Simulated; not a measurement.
# Sr3Mg2As4, r2SCAN: a self-consistent calculation at fixed positions

Program: an electronic-structure code (development build), plane waves with its own PAW datasets. The cell is a known structure type with other elements put in, then strained and with its atoms displaced. It was generated, and needn't be a real material.

## Input

Lengths are in Å, energies in eV and positions fractional. Keys for the starting density, mixing and convergence are left out.

```yaml
crystal:
  lattice:
    - [-0.012866, 4.23911, -0.064506]
    - [8.229891, -2.143753, 0.067796]
    - [2.733483, 0.087167, -6.487539]
  atoms:
    - { symbol: Sr, position: [0.130423, 0.293734, 0.396978] }
    - { symbol: Sr, position: [0.846763, 0.719182, 0.575662] }
    - { symbol: Sr, position: [0.968255, 0.975889, 0.012679] }
    - { symbol: Mg, position: [0.333199, 0.649022, 0.987223] }
    - { symbol: Mg, position: [0.697588, 0.320478, 0.055018] }
    - { symbol: As, position: [0.23515, 0.419472, 0.827624] }
    - { symbol: As, position: [0.806367, 0.59209, 0.174382] }
    - { symbol: As, position: [0.530207, 0.945117, 0.675256] }
    - { symbol: As, position: [0.517333, 0.009503, 0.31744] }
kpoints:
  mp_grid: { grid: [5, 3, 3], shift: [0.5, 0.0, 0.0] }
magnetization:
  spin_polarized: false
scf:
  occupations: { method: fermi_dirac, width: 0.0153 }
  lower_state_search: "off"
hamiltonian:
  pseudopotentials: { kind: paw }
  xc: r2scan
basis:
  ecutwfc: 500
```

## Result

- Free energy: -33985.4725 eV per cell, -3776.1636 eV per atom (its zero depends on the PAW datasets)
- Energy extrapolated to zero smearing: -33985.4725 eV per cell
- Valence electrons: 110
- k-points at the start of the run: 23
- Spin: not polarised

Electrons near each atom are the smooth valence density's integral over a sphere (radii in Å: Sr 1.40, Mg 1.40, As 1.40). The spheres may overlap, only waves up to 11 Å⁻¹ are summed, and the values aren't ionic charges.

| Atom | Electrons |
|---|---|
| Sr 1 | 8.03 |
| Sr 2 | 8.08 |
| Sr 3 | 8.08 |
| Mg 4 | 9.32 |
| Mg 5 | 9.19 |
| As 6 | 14.26 |
| As 7 | 14.38 |
| As 8 | 14.28 |
| As 9 | 14.30 |

Long-wave Fourier components of the smooth valence density, as its integral over the cell times exp(-iG·r), in electrons:

| h k l | d, Å | Re | Im |
|---|---|---|---|
| 0 1 0 | 7.591 | -1.92 | 5.34 |
| 0 0 1 | 6.497 | 12.8 | -4.42 |
| 0 1 1 | 6.268 | -24.0 | -2.05 |
| 0 1 -1 | 4.202 | -16.6 | -0.99 |
| 1 -1 0 | 4.100 | -9.77 | 8.86 |
| 1 0 0 | 4.064 | -10.9 | 5.35 |
| 0 2 1 | 4.019 | -16.9 | -3.20 |
| 0 2 0 | 3.796 | 19.2 | 6.36 |
| 1 0 1 | 3.669 | 22.8 | -4.53 |
| 1 -1 -1 | 3.591 | 25.2 | -5.60 |
| 0 1 2 | 3.515 | 11.7 | 0.22 |
| 1 -1 1 | 3.356 | -16.9 | 3.47 |
| 1 -2 0 | 3.277 | -23.7 | 2.91 |
| 1 0 -1 | 3.258 | -11.4 | 1.38 |

This state isn't known to be the ground state.
